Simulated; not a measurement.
# VSi2, PBE: a self-consistent calculation at fixed positions

Program: an electronic-structure code (development build), plane waves with its own PAW datasets. The cell is a known structure type with other elements put in, at an estimated volume. It was generated, and needn't be a real material.

## Input

Lengths are in Å, energies in eV and positions fractional. Keys for the starting density, mixing and convergence are left out.

```yaml
crystal:
  lattice:
    - [1.764191, 3.05566298, 0.0]
    - [-1.764191, 3.05566298, 0.0]
    - [0.0, 0.0, 3.59700221]
  atoms:
    - { symbol: V, position: [0.0, 0.0, 0.0], spin: 2, spin_axis: [1.0, 0.0, 0.0] }
    - { symbol: Si, position: [0.33333, 0.33333, 0.5] }
    - { symbol: Si, position: [0.66667, 0.66666, 0.5] }
kpoints:
  mp_grid: { grid: [6, 6, 5], shift: [0.0, 0.0, 0.0] }
magnetization:
  noncollinear: true
  spin_orbit: false
  spin_spiral: { q: [-0.029, -0.142, -0.421] }
scf:
  occupations: { method: fermi_dirac }
hamiltonian:
  pseudopotentials: { kind: paw }
  xc: pbe
basis:
  ecutwfc: 420
```

## Result

- Free energy: -4181.4219 eV per cell, -1393.8073 eV per atom (its zero depends on the PAW datasets)
- Energy extrapolated to zero smearing: -4181.3747 eV per cell
- Valence electrons: 21
- k-points at the start of the run: 92
- Spin: spinor wavefunctions

Electrons near each atom are the smooth valence density's integral over a sphere (radii in Å: V 1.40, Si 1.40). The spheres may overlap, only waves up to 11 Å⁻¹ are summed, and the values aren't ionic charges. The spin moments are the program's own, under a smooth weight round each atom that overlaps its neighbours', so an atom can show some of a neighbour's spin and they needn't add up to the total. Each is in the spiral's frame at its atom.

| Atom | Electrons | Spin moment (x, y, z), μB |
|---|---|---|
| V 1 | 12.24 | 1.00, 0.00, 0.00 |
| Si 2 | 4.56 | 0.00, 0.00, 0.00 |
| Si 3 | 4.56 | 0.00, 0.00, 0.00 |

Long-wave Fourier components of the smooth valence density, as its integral over the cell times exp(-iG·r), in electrons:

| h k l | d, Å | Re | Im |
|---|---|---|---|
| 0 0 1 | 3.597 | 5.96 | 0.00 |
| 0 1 0 | 3.056 | 7.28 | 0.00 |
| 1 1 0 | 3.056 | 7.28 | 0.00 |
| 1 0 0 | 3.056 | 7.28 | 0.00 |
| 0 1 1 | 2.329 | 7.14 | 0.00 |
| 0 1 -1 | 2.329 | 7.13 | 0.00 |
| 1 1 1 | 2.329 | 7.14 | 0.00 |
| 1 1 -1 | 2.329 | 7.13 | 0.00 |
| 1 0 1 | 2.329 | 7.14 | 0.00 |
| 1 0 -1 | 2.329 | 7.14 | 0.00 |
| 0 0 2 | 1.798 | 4.92 | 0.00 |
| 1 2 0 | 1.764 | 4.54 | 0.00 |
| 2 1 0 | 1.764 | 4.52 | 0.00 |
| 1 -1 0 | 1.764 | 4.53 | 0.00 |

This state isn't known to be the ground state.
